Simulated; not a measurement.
# Fe2Cr4S8, a composed functional: a self-consistent calculation at fixed positions

Program: an electronic-structure code (development build), plane waves with its own PAW datasets. The cell is strained, with displaced atoms. It was generated, and needn't be a real material.

## Input

Lengths are in Å, energies in eV and positions fractional. Keys for the starting density, mixing and convergence are left out.

```yaml
crystal:
  lattice:
    - [-0.016726, 5.018224, 5.00418]
    - [5.030191, -0.053459, 5.040913]
    - [5.002787, 5.027553, -0.026054]
  atoms:
    - { symbol: Fe, position: [0.163384, 0.113464, 0.120279] }
    - { symbol: Fe, position: [0.904824, 0.871806, 0.858318] }
    - { symbol: Cr, position: [0.473131, 0.53169, 0.477228] }
    - { symbol: Cr, position: [0.018069, 0.48235, 0.520595] }
    - { symbol: Cr, position: [0.49327, 0.449138, 0.01375] }
    - { symbol: Cr, position: [0.496102, 0.968493, 0.50701] }
    - { symbol: S, position: [0.27808, 0.27152, 0.297014] }
    - { symbol: S, position: [0.32771, 0.762568, 0.669245] }
    - { symbol: S, position: [0.254716, 0.236426, 0.743279] }
    - { symbol: S, position: [0.783184, 0.288232, 0.75487] }
    - { symbol: S, position: [0.737468, 0.219124, 0.270571] }
    - { symbol: S, position: [0.751773, 0.722984, 0.737791] }
    - { symbol: S, position: [0.278428, 0.682578, 0.289812] }
    - { symbol: S, position: [0.736467, 0.743683, 0.277098] }
kpoints:
  mp_grid: { grid: [3, 3, 3], shift: [0.0, 0.5, 0.0] }
magnetization:
  spin_polarized: false
scf:
  occupations: { method: fermi_dirac }
  lower_state_search: "off"
hamiltonian:
  pseudopotentials: { kind: paw }
  xc: { exchange: { pbe: 0.61, rpw86: 0.39 }, correlation: lyp }
basis:
  ecutwfc: 420
```

## Result

- Free energy: -29800.3145 eV per cell, -2128.5939 eV per atom (its zero depends on the PAW datasets)
- Energy extrapolated to zero smearing: -29799.8814 eV per cell
- Valence electrons: 136
- k-points at the start of the run: 14
- Spin: not polarised

Electrons near each atom are the smooth valence density's integral over a sphere (radii in Å: Fe 1.40, Cr 1.40, S 1.32). The spheres may overlap, only waves up to 11 Å⁻¹ are summed, and the values aren't ionic charges.

| Atom | Electrons |
|---|---|
| Fe 1 | 15.37 |
| Fe 2 | 15.29 |
| Cr 3 | 13.90 |
| Cr 4 | 13.91 |
| Cr 5 | 13.61 |
| Cr 6 | 14.19 |
| S 7 | 5.76 |
| S 8 | 5.95 |
| S 9 | 5.45 |
| S 10 | 5.52 |
| S 11 | 5.28 |
| S 12 | 5.37 |
| S 13 | 5.75 |
| S 14 | 5.41 |

Long-wave Fourier components of the smooth valence density, as its integral over the cell times exp(-iG·r), in electrons:

| h k l | d, Å | Re | Im |
|---|---|---|---|
| 0 1 0 | 5.861 | -6.13 | 0.35 |
| 0 0 1 | 5.819 | -11.7 | 0.46 |
| 1 0 0 | 5.804 | -8.97 | -7.80 |
| 1 1 1 | 5.779 | 10.7 | 3.35 |
| 1 0 1 | 5.049 | -0.91 | 11.3 |
| 1 1 0 | 5.035 | -1.69 | -0.98 |
| 0 1 1 | 5.025 | 0.77 | -7.30 |
| 0 1 -1 | 3.588 | 25.2 | -10.5 |
| 1 -1 0 | 3.577 | 24.0 | 1.25 |
| 1 2 1 | 3.560 | -25.7 | -4.38 |
| 1 0 -1 | 3.553 | 25.5 | -6.10 |
| 1 1 2 | 3.546 | -25.4 | 5.74 |
| 2 1 1 | 3.543 | -24.2 | 2.41 |
| 1 -1 1 | 3.061 | 35.7 | -17.3 |

This state isn't known to be the ground state.
